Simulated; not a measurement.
# H6Lu6Si2, revPBE: a self-consistent calculation at fixed positions

Program: an electronic-structure code (development build), plane waves with its own PAW datasets. The cell is a known structure type with other elements put in, at an estimated volume. It was generated, and needn't be a real material.

## Input

Lengths are in Å, energies in eV and positions fractional. Keys for the starting density, mixing and convergence are left out.

```yaml
crystal:
  lattice:
    - [2.537607, 2.553664, 0.0]
    - [2.537607, -2.553664, 0.0]
    - [0.0, 0.0, -15.976012]
  atoms:
    - { symbol: H, position: [0.595, 0.405, 0.75] }
    - { symbol: H, position: [0.405, 0.595, 0.25] }
    - { symbol: Lu, position: [0.58557, 0.41443, 0.60394] }
    - { symbol: Lu, position: [0.41443, 0.58557, 0.10394] }
    - { symbol: Lu, position: [0.41443, 0.58557, 0.39606] }
    - { symbol: Lu, position: [0.58557, 0.41443, 0.89606] }
    - { symbol: H, position: [0.0959, 0.9041, 0.5871] }
    - { symbol: H, position: [0.9041, 0.0959, 0.0871] }
    - { symbol: H, position: [0.9041, 0.0959, 0.4129] }
    - { symbol: H, position: [0.0959, 0.9041, 0.9129] }
    - { symbol: Si, position: [0.0, 0.0, 0.5] }
    - { symbol: Si, position: [0.0, 0.0, 0.0] }
    - { symbol: Lu, position: [0.09165, 0.90835, 0.75] }
    - { symbol: Lu, position: [0.90835, 0.09165, 0.25] }
kpoints:
  mp_grid: { grid: [5, 5, 2], shift: [0.5, 0.5, 0.0] }
magnetization:
  spin_polarized: false
scf:
  occupations: { method: methfessel_paxton, width: 0.0175 }
  lower_state_search: "off"
hamiltonian:
  pseudopotentials: { kind: paw }
  xc: revpbe
basis:
  ecutwfc: 420
```

## Result

- Free energy: -89818.3321 eV per cell, -6415.5951 eV per atom (its zero depends on the PAW datasets)
- Energy extrapolated to zero smearing: -89818.3323 eV per cell
- Valence electrons: 164
- k-points at the start of the run: 18
- Spin: not polarised

Electrons near each atom are the smooth valence density's integral over a sphere (radii in Å: H 0.66, Lu 1.40, Si 1.40). The spheres may overlap, only waves up to 11 Å⁻¹ are summed, and the values aren't ionic charges.

| Atom | Electrons |
|---|---|
| H 1 | 0.62 |
| H 2 | 0.62 |
| Lu 3 | 22.90 |
| Lu 4 | 22.90 |
| Lu 5 | 22.90 |
| Lu 6 | 22.90 |
| H 7 | 0.73 |
| H 8 | 0.73 |
| H 9 | 0.73 |
| H 10 | 0.73 |
| Si 11 | 3.93 |
| Si 12 | 3.93 |
| Lu 13 | 22.85 |
| Lu 14 | 22.85 |

Long-wave Fourier components of the smooth valence density, as its integral over the cell times exp(-iG·r), in electrons:

| h k l | d, Å | Re | Im |
|---|---|---|---|
| 0 0 2 | 7.988 | -15.7 | 0.00 |
| 0 0 4 | 3.994 | -24.8 | 0.00 |
| 0 1 0 | 3.600 | -28.6 | 0.00 |
| 1 0 0 | 3.600 | -28.6 | 0.00 |
| 0 1 1 | 3.512 | 2.89 | 0.00 |
| 0 1 -1 | 3.512 | -2.89 | 0.00 |
| 1 0 1 | 3.512 | -2.89 | 0.00 |
| 1 0 -1 | 3.512 | 2.89 | 0.00 |
| 0 1 2 | 3.282 | -41.3 | 0.00 |
| 0 1 -2 | 3.282 | -41.3 | 0.00 |
| 1 0 2 | 3.282 | -41.3 | 0.00 |
| 1 0 -2 | 3.282 | -41.3 | 0.00 |
| 0 1 3 | 2.982 | 48.9 | 0.00 |
| 0 1 -3 | 2.982 | -48.9 | 0.00 |

This state isn't known to be the ground state.
